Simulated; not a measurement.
# Cl2O4K2, PBE: a self-consistent calculation at fixed positions

Program: an electronic-structure code (development build), plane waves with its own PAW datasets. The cell is a known structure type with other elements put in, then strained and with its atoms displaced. It was generated, and needn't be a real material.

## Input

Lengths are in Å, energies in eV and positions fractional. Keys for the starting density, mixing and convergence are left out.

```yaml
crystal:
  lattice:
    - [6.386526, 0.012671, -0.005426]
    - [-3.18229, 5.453473, -0.026078]
    - [-0.012079, -3.669053, 5.555821]
  atoms:
    - { symbol: Cl, position: [0.39232, 0.785379, 0.133272] }
    - { symbol: Cl, position: [0.64745, 0.260804, 0.860021] }
    - { symbol: O, position: [0.520046, 0.994759, 0.500216] }
    - { symbol: O, position: [0.507513, 0.995299, 0.987509] }
    - { symbol: O, position: [0.992588, 0.521898, 0.017497] }
    - { symbol: O, position: [0.484288, 0.480354, 0.02452] }
    - { symbol: K, position: [0.123487, 0.250795, 0.404376] }
    - { symbol: K, position: [0.900719, 0.781235, 0.642689] }
kpoints:
  mp_grid: { grid: [4, 4, 3], shift: [0.5, 0.5, 0.5] }
magnetization:
  spin_polarized: false
scf:
  occupations: { method: fermi_dirac }
  lower_state_search: "off"
hamiltonian:
  pseudopotentials: { kind: paw }
  xc: pbe
basis:
  ecutwfc: 420
```

## Result

- Free energy: -7493.5698 eV per cell, -936.6962 eV per atom (its zero depends on the PAW datasets)
- Energy extrapolated to zero smearing: -7493.5522 eV per cell
- Valence electrons: 56
- k-points at the start of the run: 24
- Spin: not polarised

Electrons near each atom are the smooth valence density's integral over a sphere (radii in Å: Cl 1.28, O 0.95, K 1.40). The spheres may overlap, only waves up to 11 Å⁻¹ are summed, and the values aren't ionic charges.

| Atom | Electrons |
|---|---|
| Cl 1 | 6.21 |
| Cl 2 | 6.29 |
| O 3 | 5.41 |
| O 4 | 5.45 |
| O 5 | 5.46 |
| O 6 | 5.37 |
| K 7 | 7.75 |
| K 8 | 7.75 |

Long-wave Fourier components of the smooth valence density, as its integral over the cell times exp(-iG·r), in electrons:

| h k l | d, Å | Re | Im |
|---|---|---|---|
| 0 0 1 | 5.536 | 8.11 | 0.62 |
| 1 0 0 | 5.230 | -7.93 | 0.77 |
| 1 -1 0 | 5.218 | -9.25 | 0.26 |
| 0 1 -1 | 5.203 | -9.99 | -0.18 |
| 1 0 -1 | 4.613 | -0.62 | -0.81 |
| 1 -1 1 | 4.596 | -0.89 | -2.15 |
| 0 1 0 | 4.540 | 2.10 | 0.21 |
| 0 1 -2 | 3.322 | -17.3 | -3.47 |
| 1 -1 -1 | 3.308 | -17.7 | -2.63 |
| 1 0 1 | 3.308 | -17.9 | 2.34 |
| 2 -1 0 | 3.193 | 17.3 | -4.55 |
| 1 1 -1 | 3.168 | 16.6 | -0.72 |
| 1 -2 1 | 3.157 | 17.1 | 2.70 |
| 1 0 -2 | 2.855 | -8.91 | -1.26 |

This state isn't known to be the ground state.
